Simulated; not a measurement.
# F6FeNb, r2SCAN +U: a self-consistent calculation at fixed positions

Program: an electronic-structure code (development build), plane waves with its own PAW datasets. The cell matches entry 1000244 of the Crystallography Open Database, at 0.988 times its volume per atom.

## Input

Lengths are in Å, energies in eV and positions fractional. Keys for the starting density, mixing and convergence are left out.

```yaml
crystal:
  lattice:
    - [2.68627441, 1.55091985, 4.69630406]
    - [-2.68627441, 1.55091985, 4.69630406]
    - [0.0, -3.10183969, 4.69630406]
  atoms:
    - { symbol: F, position: [0.3557, 0.1713, 0.7379] }
    - { symbol: F, position: [0.7379, 0.3557, 0.1713] }
    - { symbol: F, position: [0.1713, 0.7379, 0.3557] }
    - { symbol: F, position: [0.6443, 0.8287, 0.2621] }
    - { symbol: F, position: [0.2621, 0.6443, 0.8287] }
    - { symbol: F, position: [0.8287, 0.2621, 0.6443] }
    - { symbol: Fe, position: [0.0, 0.0, 0.0] }
    - { symbol: Nb, position: [0.5, 0.5, 0.5] }
kpoints:
  mp_grid: { grid: [4, 4, 4], shift: [0.0, 0.0, 0.0] }
magnetization:
  spin_polarized: true
scf:
  occupations: { method: tetrahedron }
hamiltonian:
  pseudopotentials: { kind: paw }
  xc: r2scan
  hubbard:
    projectors: all-electron-ortho-atomic
    sites: [{ species: Fe, l: d, u_eff: 2.51 }]
basis:
  ecutwfc: 500
```

## Result

- Free energy: -13913.1190 eV per cell, -1739.1399 eV per atom (its zero depends on the PAW datasets)
- Valence electrons: 71
- k-points at the start of the run: 36 (the crystal's symmetry wasn't imposed)
- Spin: collinear
- Total spin moment of the cell: about 3.0 μB

Electrons near each atom are the smooth valence density's integral over a sphere (radii in Å: F 0.96, Fe 1.40, Nb 1.40). The spheres may overlap, only waves up to 11 Å⁻¹ are summed, and the values aren't ionic charges. The spin moments are the program's own, from other spheres that don't overlap.

| Atom | Electrons | Spin moment, μB |
|---|---|---|
| F 1 | 6.81 | 0.01 |
| F 2 | 6.81 | 0.00 |
| F 3 | 6.81 | 0.01 |
| F 4 | 6.81 | 0.01 |
| F 5 | 6.81 | 0.00 |
| F 6 | 6.81 | 0.01 |
| Fe 7 | 15.08 | 3.49 |
| Nb 8 | 12.45 | -0.42 |

Eigenvalues of the Hubbard occupation matrices (spin up; spin down):

- Fe 7 3d: 0.99 0.99 1.00 1.00 1.00; 0.03 0.04 0.06 0.11 0.99

Long-wave Fourier components of the smooth valence density, as its integral over the cell times exp(-iG·r), in electrons:

| h k l | d, Å | Re | Im |
|---|---|---|---|
| 1 1 1 | 4.696 | 0.48 | 0.00 |
| 0 1 0 | 4.418 | 1.42 | 0.00 |
| 1 0 0 | 4.418 | 1.37 | 0.00 |
| 0 0 1 | 4.418 | 1.44 | 0.00 |
| 0 1 1 | 3.882 | 29.2 | 0.00 |
| 1 0 1 | 3.882 | 29.2 | 0.00 |
| 1 1 0 | 3.882 | 29.2 | 0.00 |
| 1 2 1 | 2.808 | 10.2 | 0.00 |
| 2 1 1 | 2.808 | 10.3 | 0.00 |
| 1 1 2 | 2.808 | 10.2 | 0.00 |
| 1 -1 0 | 2.686 | 3.56 | 0.00 |
| 0 1 -1 | 2.686 | 3.48 | 0.00 |
| 1 0 -1 | 2.686 | 3.60 | 0.00 |
| 1 2 2 | 2.410 | 5.83 | 0.00 |

This state isn't known to be the ground state.
